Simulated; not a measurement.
# Tm2Ge4, r2SCAN: a self-consistent calculation at fixed positions

Program: an electronic-structure code (development build), plane waves with its own PAW datasets. The cell is a known structure type with other elements put in, at an estimated volume. It was generated, and needn't be a real material.

## Input

Lengths are in Å, energies in eV and positions fractional. Keys for the starting density, mixing and convergence are left out.

```yaml
crystal:
  lattice:
    - [0.0, 2.70704453, 4.62511767]
    - [0.0, -2.70704453, 4.62511767]
    - [4.77042649, 2.70704453, 0.0]
  atoms:
    - { symbol: Tm, position: [0.0, 0.0, 0.0] }
    - { symbol: Tm, position: [0.25, 0.25, 0.5] }
    - { symbol: Ge, position: [0.667, 0.333, 0.666] }
    - { symbol: Ge, position: [0.333, 0.667, 0.334] }
    - { symbol: Ge, position: [0.583, 0.917, 0.834] }
    - { symbol: Ge, position: [0.917, 0.583, 0.166] }
kpoints:
  mp_grid: { grid: [4, 4, 4], shift: [0.0, 0.0, 0.5] }
magnetization:
  spin_polarized: true
scf:
  occupations: { method: cold, width: 0.0294 }
hamiltonian:
  pseudopotentials: { kind: paw }
  xc: r2scan
basis:
  ecutwfc: 500
```

## Result

- Free energy: -43059.0689 eV per cell, -7176.5115 eV per atom (its zero depends on the PAW datasets)
- Energy extrapolated to zero smearing: -43059.0688 eV per cell
- Valence electrons: 102
- k-points at the start of the run: 32 (the crystal's symmetry wasn't imposed)
- Spin: collinear
- Total spin moment of the cell: about 3.3 μB

Electrons near each atom are the smooth valence density's integral over a sphere (radii in Å: Tm 1.40, Ge 1.40). The spheres may overlap, only waves up to 11 Å⁻¹ are summed, and the values aren't ionic charges. The spin moments are the program's own, from other spheres that don't overlap.

| Atom | Electrons | Spin moment, μB |
|---|---|---|
| Tm 1 | 20.94 | 1.74 |
| Tm 2 | 20.94 | 1.74 |
| Ge 3 | 12.95 | -0.02 |
| Ge 4 | 12.95 | -0.02 |
| Ge 5 | 12.95 | -0.02 |
| Ge 6 | 12.95 | -0.02 |

Long-wave Fourier components of the smooth valence density, as the integral over the cell of the density times exp(-iG·r), in electrons:

| h k l | d, Å | Re | Im |
|---|---|---|---|
| 0 1 0 | 4.196 | 7.10 | -7.10 |
| 0 1 -1 | 4.196 | 7.10 | 7.10 |
| 1 0 0 | 4.196 | 7.10 | -7.10 |
| 1 0 1 | 4.196 | 7.10 | 7.10 |
| 1 1 1 | 3.321 | 12.4 | 0.00 |
| 1 1 -1 | 3.321 | 12.4 | 0.00 |
| 0 1 1 | 2.629 | 32.2 | 32.2 |
| 0 1 -2 | 2.629 | 32.3 | -32.3 |
| 1 0 2 | 2.629 | 32.3 | -32.3 |
| 1 0 -1 | 2.629 | 32.2 | 32.2 |
| 1 2 0 | 2.580 | 5.36 | 5.36 |
| 1 2 -1 | 2.580 | 5.38 | -5.38 |
| 2 1 0 | 2.580 | 5.37 | 5.36 |
| 2 1 1 | 2.580 | 5.38 | -5.38 |

This state isn't known to be the ground state. An open f shell has many self-consistent states, and a run often ends in a higher one.
